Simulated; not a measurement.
# NaCl, a composed functional: a self-consistent calculation at fixed positions

Program: an electronic-structure code (development build), plane waves with its own PAW datasets. The cell matches entry 9003313 of the Crystallography Open Database, at 1.017 times its volume per atom.

## Input

Lengths are in Å, energies in eV and positions fractional. Keys for the starting density, mixing and convergence are left out.

```yaml
crystal:
  lattice:
    - [0.0, 2.89816223, 2.89816223]
    - [2.89816223, 0.0, 2.89816223]
    - [2.89816223, 2.89816223, 0.0]
  atoms:
    - { symbol: Na, position: [0.0, 0.0, 0.0] }
    - { symbol: Cl, position: [0.5, 0.5, 0.5] }
kpoints:
  mp_grid: { grid: [5, 5, 5], shift: [0.0, 0.0, 0.0] }
magnetization:
  spin_polarized: false
scf:
  occupations: { method: fermi_dirac }
  lower_state_search: "off"
hamiltonian:
  pseudopotentials: { kind: paw }
  xc: { exchange: { rpbe: 0.77, slater: 0.23 }, correlation: lda }
basis:
  ecutwfc: 420
```

## Result

- Free energy: -2584.9362 eV per cell, -1292.4681 eV per atom (its zero depends on the PAW datasets)
- Energy extrapolated to zero smearing: -2584.9362 eV per cell
- Valence electrons: 16
- k-points at the start of the run: 10
- Spin: not polarised

Electrons near each atom are the smooth valence density's integral over a sphere (radii in Å: Na 1.40, Cl 1.28). The spheres may overlap, only waves up to 11 Å⁻¹ are summed, and the values aren't ionic charges.

| Atom | Electrons |
|---|---|
| Na 1 | 8.20 |
| Cl 2 | 6.26 |

Long-wave Fourier components of the smooth valence density, as its integral over the cell times exp(-iG·r), in electrons:

| h k l | d, Å | Re | Im |
|---|---|---|---|
| 0 0 1 | 3.346 | 2.79 | 0.00 |
| 0 1 0 | 3.346 | 2.79 | 0.00 |
| 1 0 0 | 3.346 | 2.79 | 0.00 |
| 1 1 1 | 3.346 | 2.79 | 0.00 |
| 0 1 1 | 2.898 | 9.96 | 0.00 |
| 1 0 1 | 2.898 | 9.96 | 0.00 |
| 1 1 0 | 2.898 | 9.96 | 0.00 |
| 0 1 -1 | 2.049 | 6.93 | 0.00 |
| 1 0 -1 | 2.049 | 6.93 | 0.00 |
| 1 1 2 | 2.049 | 6.93 | 0.00 |
| 1 2 1 | 2.049 | 6.93 | 0.00 |
| 1 -1 0 | 2.049 | 6.93 | 0.00 |
| 2 1 1 | 2.049 | 6.93 | 0.00 |
| 0 1 2 | 1.748 | 4.01 | 0.00 |

This state isn't known to be the ground state.
